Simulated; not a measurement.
# O4Re2Rb2, LDA with spin-orbit coupling: a self-consistent calculation at fixed positions

Program: an electronic-structure code (development build), plane waves with its own PAW datasets. The cell is a known structure type with other elements put in, at an estimated volume. It was generated, and needn't be a real material.

## Input

Lengths are in Å, energies in eV and positions fractional. Keys for the starting density, mixing and convergence are left out.

```yaml
crystal:
  lattice:
    - [0.0, 5.780928, 0.0]
    - [3.337628, 0.0, 0.0]
    - [0.0, -1.926976, 6.274227]
  atoms:
    - { symbol: O, position: [0.223, 0.0, 0.669] }
    - { symbol: O, position: [0.723, 0.5, 0.669] }
    - { symbol: O, position: [0.277, 0.5, 0.331] }
    - { symbol: O, position: [0.777, 0.0, 0.331] }
    - { symbol: Re, position: [0.0, 0.5, 0.5], spin: 2, spin_axis: [0.0, 1.0, 0.0] }
    - { symbol: Re, position: [0.5, 0.0, 0.5], spin: 2, spin_axis: [0.0, 1.0, 0.0] }
    - { symbol: Rb, position: [0.0, 0.0, 0.0] }
    - { symbol: Rb, position: [0.5, 0.5, 0.0] }
kpoints:
  mp_grid: { grid: [3, 5, 3], shift: [0.5, 0.5, 0.5] }
magnetization:
  noncollinear: true
  spin_orbit: true
scf:
  occupations: { method: fermi_dirac }
hamiltonian:
  pseudopotentials: { kind: paw_fr }
  xc: lda
basis:
  ecutwfc: 420
```

## Result

- Free energy: -29827.4235 eV per cell, -3728.4279 eV per atom (its zero depends on the PAW datasets)
- Energy extrapolated to zero smearing: -29827.3560 eV per cell
- Valence electrons: 72
- k-points at the start of the run: 15
- Spin: spinor wavefunctions
- Total spin moment of the cell: about (0.0, 2.7, 0.1) μB

Electrons near each atom are the smooth valence density's integral over a sphere (radii in Å: O 0.95, Re 1.40, Rb 1.40). The spheres may overlap, only waves up to 11 Å⁻¹ are summed, and the values aren't ionic charges. The spin moments are the program's own, under a smooth weight round each atom that overlaps its neighbours', so an atom can show some of a neighbour's spin and they needn't add up to the total.

| Atom | Electrons | Spin moment (x, y, z), μB |
|---|---|---|
| O 1 | 5.60 | 0.00, 0.17, 0.01 |
| O 2 | 5.60 | 0.00, 0.17, 0.01 |
| O 3 | 5.60 | 0.00, 0.17, 0.01 |
| O 4 | 5.60 | 0.00, 0.17, 0.01 |
| Re 5 | 13.47 | 0.00, 0.88, 0.04 |
| Re 6 | 13.47 | 0.00, 0.88, 0.04 |
| Rb 7 | 7.52 | 0.00, 0.00, 0.00 |
| Rb 8 | 7.52 | 0.00, 0.00, 0.00 |

Long-wave Fourier components of the smooth valence density, as its integral over the cell times exp(-iG·r), in electrons:

| h k l | d, Å | Re | Im |
|---|---|---|---|
| 0 0 1 | 6.274 | -22.1 | 0.00 |
| 0 0 2 | 3.137 | 15.7 | 0.00 |
| 1 1 0 | 2.857 | -4.93 | 0.00 |
| 1 -1 0 | 2.857 | -4.93 | 0.00 |
| 2 0 -1 | 2.857 | -4.94 | 0.00 |
| 1 1 -1 | 2.763 | 6.58 | 0.00 |
| 1 -1 -1 | 2.763 | 6.58 | 0.00 |
| 2 0 0 | 2.763 | 6.57 | 0.00 |
| 1 1 1 | 2.463 | 30.9 | 0.00 |
| 1 -1 1 | 2.463 | 30.9 | 0.00 |
| 2 0 -2 | 2.463 | 30.9 | 0.00 |
| 1 1 -2 | 2.293 | 4.07 | 0.00 |
| 1 -1 -2 | 2.293 | 4.07 | 0.00 |
| 2 0 1 | 2.293 | 4.07 | 0.00 |

This state isn't known to be the ground state.
